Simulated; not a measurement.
# Cr2Ge2Er, a composed functional: a self-consistent calculation at fixed positions

Program: an electronic-structure code (development build), plane waves with its own PAW datasets. The cell is a known structure type with other elements put in, at an estimated volume. It was generated, and needn't be a real material.

## Input

Lengths are in Å, energies in eV and positions fractional. Keys for the starting density, mixing and convergence are left out.

```yaml
crystal:
  lattice:
    - [0.0, 3.97482406, 0.0]
    - [3.97482406, 0.0, 0.0]
    - [1.98741153, 1.98741153, -5.26522611]
  atoms:
    - { symbol: Cr, position: [0.75, 0.25, 0.5] }
    - { symbol: Cr, position: [0.25, 0.75, 0.5] }
    - { symbol: Ge, position: [0.375, 0.375, 0.25] }
    - { symbol: Ge, position: [0.625, 0.625, 0.75] }
    - { symbol: Er, position: [0.0, 0.0, 0.0] }
kpoints:
  mp_grid: { grid: [5, 5, 4], shift: [0.5, 0.5, 0.5] }
magnetization:
  spin_polarized: false
scf:
  occupations: { method: fermi_dirac, width: 0.0761 }
  lower_state_search: "off"
hamiltonian:
  pseudopotentials: { kind: paw }
  xc:
    exchange: { pbe: { weight: 1.0, kappa: 0.696, mu: 0.189 } }
    correlation: lyp
basis:
  ecutwfc: 420
```

## Result

- Free energy: -27327.2923 eV per cell, -5465.4585 eV per atom (its zero depends on the PAW datasets)
- Energy extrapolated to zero smearing: -27327.0540 eV per cell
- Valence electrons: 78
- k-points at the start of the run: 30
- Spin: not polarised

Electrons near each atom are the smooth valence density's integral over a sphere (radii in Å: Cr 1.40, Ge 1.40, Er 1.40). The spheres may overlap, only waves up to 11 Å⁻¹ are summed, and the values aren't ionic charges.

| Atom | Electrons |
|---|---|
| Cr 1 | 13.66 |
| Cr 2 | 13.66 |
| Ge 3 | 13.48 |
| Ge 4 | 13.48 |
| Er 5 | 20.03 |

Long-wave Fourier components of the smooth valence density, as its integral over the cell times exp(-iG·r), in electrons:

| h k l | d, Å | Re | Im |
|---|---|---|---|
| 0 0 1 | 5.265 | -5.57 | 0.00 |
| 0 1 0 | 3.719 | 1.11 | 0.00 |
| 0 1 1 | 3.719 | 1.11 | 0.00 |
| 1 0 0 | 3.719 | 1.11 | 0.00 |
| 1 0 1 | 3.719 | 1.11 | 0.00 |
| 1 1 1 | 2.811 | 14.6 | 0.00 |
| 1 -1 0 | 2.811 | 14.6 | 0.00 |
| 0 0 2 | 2.633 | 12.2 | 0.00 |
| 0 1 2 | 2.631 | 26.0 | 0.00 |
| 0 1 -1 | 2.631 | 26.0 | 0.00 |
| 1 0 2 | 2.631 | 26.0 | 0.00 |
| 1 0 -1 | 2.631 | 26.0 | 0.00 |
| 1 1 0 | 2.479 | 28.9 | 0.00 |
| 1 1 2 | 2.479 | 28.9 | 0.00 |

This state isn't known to be the ground state.
